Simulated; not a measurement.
# Na2H6LuF6, a composed functional: a self-consistent calculation at fixed positions

Program: an electronic-structure code (development build), plane waves with its own PAW datasets. The cell is a known structure type with other elements put in, at an estimated volume. It was generated, and needn't be a real material.

## Input

Lengths are in Å, energies in eV and positions fractional. Keys for the starting density, mixing and convergence are left out.

```yaml
crystal:
  lattice:
    - [3.032011, 1.750537, 4.820168]
    - [-3.032011, 1.750537, 4.820168]
    - [0.0, -3.501063, 4.820168]
  atoms:
    - { symbol: Na, position: [0.3322, 0.3322, 0.3322] }
    - { symbol: Na, position: [0.6678, 0.6678, 0.6678] }
    - { symbol: H, position: [0.410708, 0.174656, 0.858802] }
    - { symbol: H, position: [0.858802, 0.410708, 0.174656] }
    - { symbol: H, position: [0.174656, 0.858802, 0.410708] }
    - { symbol: H, position: [0.589292, 0.825344, 0.141198] }
    - { symbol: H, position: [0.141198, 0.589292, 0.825344] }
    - { symbol: H, position: [0.825344, 0.141198, 0.589292] }
    - { symbol: Lu, position: [0.0, 0.0, 0.0] }
    - { symbol: F, position: [0.3692, 0.0837, 0.7886] }
    - { symbol: F, position: [0.7886, 0.3692, 0.0837] }
    - { symbol: F, position: [0.0837, 0.7886, 0.3692] }
    - { symbol: F, position: [0.6308, 0.9163, 0.2114] }
    - { symbol: F, position: [0.2114, 0.6308, 0.9163] }
    - { symbol: F, position: [0.9163, 0.2114, 0.6308] }
kpoints:
  mp_grid: { grid: [4, 4, 4], shift: [0.0, 0.0, 0.0] }
magnetization:
  spin_polarized: false
scf:
  occupations: { method: fermi_dirac, width: 0.014 }
  lower_state_search: "off"
hamiltonian:
  pseudopotentials: { kind: paw }
  xc: { exchange: r2scan, correlation: pbe }
basis:
  ecutwfc: 500
```

## Result

- Free energy: -22667.7562 eV per cell, -1511.1837 eV per atom (its zero depends on the PAW datasets)
- Energy extrapolated to zero smearing: -22667.7553 eV per cell
- Valence electrons: 91
- k-points at the start of the run: 14
- Spin: not polarised

Electrons near each atom are the smooth valence density's integral over a sphere (radii in Å: Na 1.40, H 0.66, Lu 1.40, F 0.96). The spheres may overlap, only waves up to 11 Å⁻¹ are summed, and the values aren't ionic charges.

| Atom | Electrons |
|---|---|
| Na 1 | 8.29 |
| Na 2 | 8.29 |
| H 3 | 0.97 |
| H 4 | 0.97 |
| H 5 | 0.97 |
| H 6 | 0.97 |
| H 7 | 0.97 |
| H 8 | 0.97 |
| Lu 9 | 23.25 |
| F 10 | 6.91 |
| F 11 | 6.91 |
| F 12 | 6.91 |
| F 13 | 6.91 |
| F 14 | 6.91 |
| F 15 | 6.91 |

Long-wave Fourier components of the smooth valence density, as its integral over the cell times exp(-iG·r), in electrons:

| h k l | d, Å | Re | Im |
|---|---|---|---|
| 0 0 1 | 4.936 | 19.1 | 0.00 |
| 0 1 0 | 4.936 | 19.1 | 0.00 |
| 1 0 0 | 4.936 | 19.1 | 0.00 |
| 1 1 1 | 4.820 | 33.7 | 0.00 |
| 0 1 1 | 4.249 | 15.9 | 0.00 |
| 1 0 1 | 4.249 | 15.9 | 0.00 |
| 1 1 0 | 4.249 | 15.9 | 0.00 |
| 0 1 -1 | 3.032 | 14.3 | 0.00 |
| 1 0 -1 | 3.032 | 14.3 | 0.00 |
| 1 -1 0 | 3.032 | 14.3 | 0.00 |
| 1 1 2 | 2.978 | 7.93 | 0.00 |
| 1 2 1 | 2.978 | 7.93 | 0.00 |
| 2 1 1 | 2.978 | 7.93 | 0.00 |
| 1 1 -1 | 2.584 | 3.35 | 0.00 |

This state isn't known to be the ground state.
